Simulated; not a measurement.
# Pb4Fe3O8Rh, a composed functional: a self-consistent calculation at fixed positions

Program: an electronic-structure code (development build), plane waves with its own PAW datasets. The cell is a known structure type with other elements put in, at an estimated volume. It was generated, and needn't be a real material.

## Input

Lengths are in Å, energies in eV and positions fractional. Keys for the starting density, mixing and convergence are left out.

```yaml
crystal:
  lattice:
    - [3.824987, 0.0, 0.0]
    - [0.0, 3.824987, 0.0]
    - [0.0, 0.0, 14.938917]
  atoms:
    - { symbol: Pb, position: [0.0, 0.0, 0.0] }
    - { symbol: Pb, position: [0.0, 0.0, 0.237] }
    - { symbol: Pb, position: [0.0, 0.0, 0.501] }
    - { symbol: Pb, position: [0.0, 0.0, 0.745] }
    - { symbol: Fe, position: [0.5, 0.5, 0.363] }
    - { symbol: Fe, position: [0.5, 0.5, 0.619] }
    - { symbol: Fe, position: [0.5, 0.5, 0.87] }
    - { symbol: O, position: [0.5, 0.0, 0.339] }
    - { symbol: O, position: [0.0, 0.5, 0.339] }
    - { symbol: O, position: [0.5, 0.5, 0.478] }
    - { symbol: O, position: [0.5, 0.0, 0.607] }
    - { symbol: O, position: [0.0, 0.5, 0.607] }
    - { symbol: O, position: [0.5, 0.5, 0.747] }
    - { symbol: O, position: [0.5, 0.0, 0.915] }
    - { symbol: O, position: [0.0, 0.5, 0.915] }
    - { symbol: Rh, position: [0.5, 0.5, 0.121] }
kpoints:
  mp_grid: { grid: [5, 5, 2], shift: [0.0, 0.0, 0.0] }
magnetization:
  spin_polarized: false
scf:
  occupations: { method: fermi_dirac }
  lower_state_search: "off"
hamiltonian:
  pseudopotentials: { kind: paw }
  xc:
    exchange: { pbe: { weight: 1.0, kappa: 0.486, mu: 0.1457 } }
    correlation: lda
basis:
  ecutwfc: 420
```

## Result

- Free energy: -71832.3803 eV per cell, -4489.5238 eV per atom (its zero depends on the PAW datasets)
- Energy extrapolated to zero smearing: -71832.0742 eV per cell
- Valence electrons: 169
- k-points at the start of the run: 12
- Spin: not polarised

Electrons near each atom are the smooth valence density's integral over a sphere (radii in Å: Pb 1.40, Fe 1.40, O 0.95, Rh 1.40). The spheres may overlap, only waves up to 11 Å⁻¹ are summed, and the values aren't ionic charges.

| Atom | Electrons |
|---|---|
| Pb 1 | 12.03 |
| Pb 2 | 11.93 |
| Pb 3 | 11.88 |
| Pb 4 | 11.80 |
| Fe 5 | 16.83 |
| Fe 6 | 16.70 |
| Fe 7 | 16.21 |
| O 8 | 5.65 |
| O 9 | 5.65 |
| O 10 | 5.69 |
| O 11 | 5.70 |
| O 12 | 5.70 |
| O 13 | 5.67 |
| O 14 | 5.65 |
| O 15 | 5.65 |
| Rh 16 | 15.93 |

Long-wave Fourier components of the smooth valence density, as its integral over the cell times exp(-iG·r), in electrons:

| h k l | d, Å | Re | Im |
|---|---|---|---|
| 0 0 1 | 14.939 | -9.63 | 7.33 |
| 0 0 2 | 7.470 | 1.88 | 6.69 |
| 0 0 3 | 4.980 | 9.22 | 13.3 |
| 0 1 0 | 3.825 | -24.2 | 0.00 |
| 1 0 0 | 3.825 | -24.2 | 0.00 |
| 0 0 4 | 3.735 | -25.3 | -5.42 |
| 0 1 1 | 3.705 | 5.22 | -3.93 |
| 0 1 -1 | 3.705 | 5.22 | 3.93 |
| 1 0 1 | 3.705 | 5.22 | -3.93 |
| 1 0 -1 | 3.705 | 5.22 | 3.93 |
| 0 1 2 | 3.405 | 1.45 | -3.33 |
| 0 1 -2 | 3.405 | 1.45 | 3.33 |
| 1 0 2 | 3.405 | 1.45 | -3.33 |
| 1 0 -2 | 3.405 | 1.45 | 3.33 |

This state isn't known to be the ground state.
